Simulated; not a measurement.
# As2Sn2, PBE: a self-consistent calculation at fixed positions

Program: an electronic-structure code (development build), plane waves with its own PAW datasets. The cell is a crystal's, with a point defect. It was generated, and needn't be a real material.

## Input

Lengths are in Å, energies in eV and positions fractional. Keys for the starting density, mixing and convergence are left out.

```yaml
crystal:
  lattice:
    - [-2.716027, 5.536206, 2.770514]
    - [2.720636, 0.037026, 2.701072]
    - [2.782671, 2.813929, -0.025009]
  atoms:
    - { symbol: As, position: [0.99852, 0.003909, 0.998622] }
    - { symbol: Sn, position: [0.508209, 0.505975, 0.990209] }
    - { symbol: Sn, position: [0.250257, 0.757355, 0.498017] }
    - { symbol: As, position: [0.740357, 0.252649, 0.525804] }
kpoints:
  mp_grid: { grid: [3, 6, 6], shift: [0.5, 0.0, 0.5] }
magnetization:
  spin_polarized: false
scf:
  occupations: { method: fermi_dirac, width: 0.0176 }
  lower_state_search: "off"
hamiltonian:
  pseudopotentials: { kind: paw }
  xc: pbe
basis:
  ecutwfc: 420
```

## Result

- Free energy: -21759.4848 eV per cell, -5439.8712 eV per atom (its zero depends on the PAW datasets)
- Energy extrapolated to zero smearing: -21759.4830 eV per cell
- Valence electrons: 58
- k-points at the start of the run: 54
- Spin: not polarised

Electrons near each atom are the smooth valence density's integral over a sphere (radii in Å: As 1.40, Sn 1.40). The spheres may overlap, only waves up to 11 Å⁻¹ are summed, and the values aren't ionic charges.

| Atom | Electrons |
|---|---|
| As 1 | 14.02 |
| Sn 2 | 12.50 |
| Sn 3 | 12.44 |
| As 4 | 14.09 |

Long-wave Fourier components of the smooth valence density, as its integral over the cell times exp(-iG·r), in electrons:

| h k l | d, Å | Re | Im |
|---|---|---|---|
| 1 0 0 | 6.365 | 0.58 | 2.12 |
| 1 0 1 | 3.370 | 0.65 | -1.68 |
| 0 1 1 | 3.319 | 3.43 | 1.30 |
| 0 1 0 | 3.271 | 2.08 | -1.80 |
| 0 0 1 | 3.224 | 0.12 | 2.21 |
| 1 1 1 | 3.185 | 0.07 | 1.21 |
| 2 0 0 | 3.182 | 0.04 | -1.93 |
| 1 -1 0 | 3.129 | 0.03 | -0.95 |
| 2 0 1 | 2.781 | 34.3 | -0.38 |
| 1 -1 -1 | 2.749 | 33.6 | 2.15 |
| 1 1 0 | 2.730 | 33.7 | -0.75 |
| 1 0 -1 | 2.551 | 4.09 | -0.96 |
| 2 1 1 | 2.533 | 1.74 | -1.40 |
| 2 -1 0 | 2.498 | 2.88 | -1.06 |

This state isn't known to be the ground state.
